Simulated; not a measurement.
# EuF6ClRb2, r2SCAN: a self-consistent calculation at fixed positions

Program: an electronic-structure code (development build), plane waves with its own PAW datasets. The cell is a known structure type with other elements put in, at an estimated volume. It was generated, and needn't be a real material.

## Input

Lengths are in Å, energies in eV and positions fractional. Keys for the starting density, mixing and convergence are left out.

```yaml
crystal:
  lattice:
    - [0.0, 4.55587627, 4.55587627]
    - [4.55587627, 0.0, 4.55587627]
    - [4.55587627, 4.55587627, 0.0]
  atoms:
    - { symbol: Eu, position: [0.5, 0.5, 0.5] }
    - { symbol: F, position: [0.776, 0.224, 0.224] }
    - { symbol: F, position: [0.224, 0.776, 0.224] }
    - { symbol: F, position: [0.224, 0.776, 0.776] }
    - { symbol: F, position: [0.776, 0.224, 0.776] }
    - { symbol: F, position: [0.224, 0.224, 0.776] }
    - { symbol: F, position: [0.776, 0.776, 0.224] }
    - { symbol: Cl, position: [0.0, 0.0, 0.0] }
    - { symbol: Rb, position: [0.25, 0.25, 0.25] }
    - { symbol: Rb, position: [0.75, 0.75, 0.75] }
kpoints:
  mp_grid: { grid: [4, 4, 4], shift: [0.0, 0.0, 0.0] }
magnetization:
  spin_polarized: false
scf:
  occupations: { method: cold, width: 0.1004 }
hamiltonian:
  pseudopotentials: { kind: paw }
  xc: r2scan
basis:
  ecutwfc: 500
```

## Result

- Free energy: -21273.6830 eV per cell, -2127.3683 eV per atom (its zero depends on the PAW datasets)
- Energy extrapolated to zero smearing: -21273.6822 eV per cell
- Valence electrons: 84
- k-points at the start of the run: 36 (the crystal's symmetry wasn't imposed)
- Spin: not polarised

Electrons near each atom are the smooth valence density's integral over a sphere (radii in Å: Eu 1.40, F 0.96, Cl 1.28, Rb 1.40). The spheres may overlap, only waves up to 11 Å⁻¹ are summed, and the values aren't ionic charges.

| Atom | Electrons |
|---|---|
| Eu 1 | 14.60 |
| F 2 | 6.68 |
| F 3 | 6.68 |
| F 4 | 6.68 |
| F 5 | 6.68 |
| F 6 | 6.68 |
| F 7 | 6.68 |
| Cl 8 | 6.22 |
| Rb 9 | 7.43 |
| Rb 10 | 7.43 |

Long-wave Fourier components of the smooth valence density, as its integral over the cell times exp(-iG·r), in electrons:

| h k l | d, Å | Re | Im |
|---|---|---|---|
| 0 0 1 | 5.261 | -1.57 | 0.00 |
| 0 1 0 | 5.261 | -1.57 | 0.00 |
| 1 0 0 | 5.261 | -1.57 | 0.00 |
| 1 1 1 | 5.261 | -1.58 | 0.00 |
| 0 1 1 | 4.556 | 18.9 | 0.00 |
| 1 0 1 | 4.556 | 18.9 | 0.00 |
| 1 1 0 | 4.556 | 18.9 | 0.00 |
| 0 1 -1 | 3.221 | 12.7 | 0.00 |
| 1 0 -1 | 3.221 | 12.7 | 0.00 |
| 1 1 2 | 3.221 | 12.7 | 0.00 |
| 1 2 1 | 3.221 | 12.7 | 0.00 |
| 1 -1 0 | 3.221 | 12.7 | 0.00 |
| 2 1 1 | 3.221 | 12.7 | 0.00 |
| 0 1 2 | 2.747 | -7.57 | 0.00 |

This state isn't known to be the ground state.
